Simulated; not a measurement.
# UBr4O4Rb2, PBE: a self-consistent calculation at fixed positions

Program: an electronic-structure code (development build), plane waves with its own PAW datasets. The cell matches entry 4326619 of the Crystallography Open Database, at 1.000 times its volume per atom.

## Input

Lengths are in Å, energies in eV and positions fractional. Keys for the starting density, mixing and convergence are left out.

```yaml
crystal:
  lattice:
    - [6.862, 0.0, 0.0]
    - [-3.18241, 6.14999, 0.0]
    - [-1.22911, -1.20631, 7.54187]
  atoms:
    - { symbol: U, position: [0.0, 0.0, 0.5] }
    - { symbol: Br, position: [0.17431, 0.39301, 0.35587] }
    - { symbol: Br, position: [0.82569, 0.60699, 0.64413] }
    - { symbol: Br, position: [0.22613, 0.23104, 0.8447] }
    - { symbol: Br, position: [0.77387, 0.76896, 0.1553] }
    - { symbol: O, position: [0.7634, 0.0281, 0.5246] }
    - { symbol: O, position: [0.2366, 0.9719, 0.4754] }
    - { symbol: O, position: [0.2535, 0.7771, 0.0685] }
    - { symbol: O, position: [0.7465, 0.2229, 0.9315] }
    - { symbol: Rb, position: [0.57143, 0.22727, 0.24637] }
    - { symbol: Rb, position: [0.42857, 0.77273, 0.75363] }
kpoints:
  mp_grid: { grid: [3, 3, 3], shift: [0.0, 0.0, 0.5] }
magnetization:
  spin_polarized: true
scf:
  occupations: { method: fermi_dirac }
hamiltonian:
  pseudopotentials: { kind: paw }
  xc: pbe
basis:
  ecutwfc: 420
```

## Result

- Free energy: -34030.7196 eV per cell, -3093.7018 eV per atom (its zero depends on the PAW datasets)
- Energy extrapolated to zero smearing: -34030.6646 eV per cell
- Valence electrons: 84
- k-points at the start of the run: 14
- Spin: collinear
- Total spin moment of the cell: about 3.9 μB

Electrons near each atom are the smooth valence density's integral over a sphere (radii in Å: U 1.40, Br 1.40, O 0.95, Rb 1.40). The spheres may overlap, only waves up to 11 Å⁻¹ are summed, and the values aren't ionic charges. The spin moments are the program's own, from other spheres that don't overlap.

| Atom | Electrons | Spin moment, μB |
|---|---|---|
| U 1 | 12.23 | 0.01 |
| Br 2 | 6.07 | 0.05 |
| Br 3 | 6.07 | 0.05 |
| Br 4 | 6.04 | 0.14 |
| Br 5 | 6.04 | 0.14 |
| O 6 | 5.87 | 0.01 |
| O 7 | 5.87 | 0.01 |
| O 8 | 5.11 | 1.67 |
| O 9 | 5.11 | 1.67 |
| Rb 10 | 7.46 | 0.00 |
| Rb 11 | 7.46 | 0.00 |

Long-wave Fourier components of the smooth valence density, as the integral over the cell of the density times exp(-iG·r), in electrons:

| h k l | d, Å | Re | Im |
|---|---|---|---|
| 0 0 1 | 7.542 | -13.1 | 0.00 |
| 0 1 0 | 6.073 | 18.0 | 0.00 |
| 1 0 0 | 5.954 | 5.48 | 0.00 |
| 1 -1 0 | 5.879 | 4.09 | 0.00 |
| 1 0 -1 | 5.249 | -14.1 | 0.00 |
| 0 1 -1 | 5.144 | -8.08 | 0.00 |
| 1 -1 -1 | 4.772 | -8.11 | 0.00 |
| 1 -1 1 | 4.512 | -18.4 | 0.00 |
| 0 1 1 | 4.402 | -16.4 | 0.00 |
| 1 0 1 | 4.253 | -11.1 | 0.00 |
| 0 0 2 | 3.771 | 7.69 | 0.00 |
| 1 0 -2 | 3.546 | 6.12 | 0.00 |
| 1 1 0 | 3.498 | 7.70 | 0.00 |
| 1 1 -1 | 3.473 | -11.6 | 0.00 |

This state isn't known to be the ground state. An open f shell has many self-consistent states, and a run often ends in a higher one.
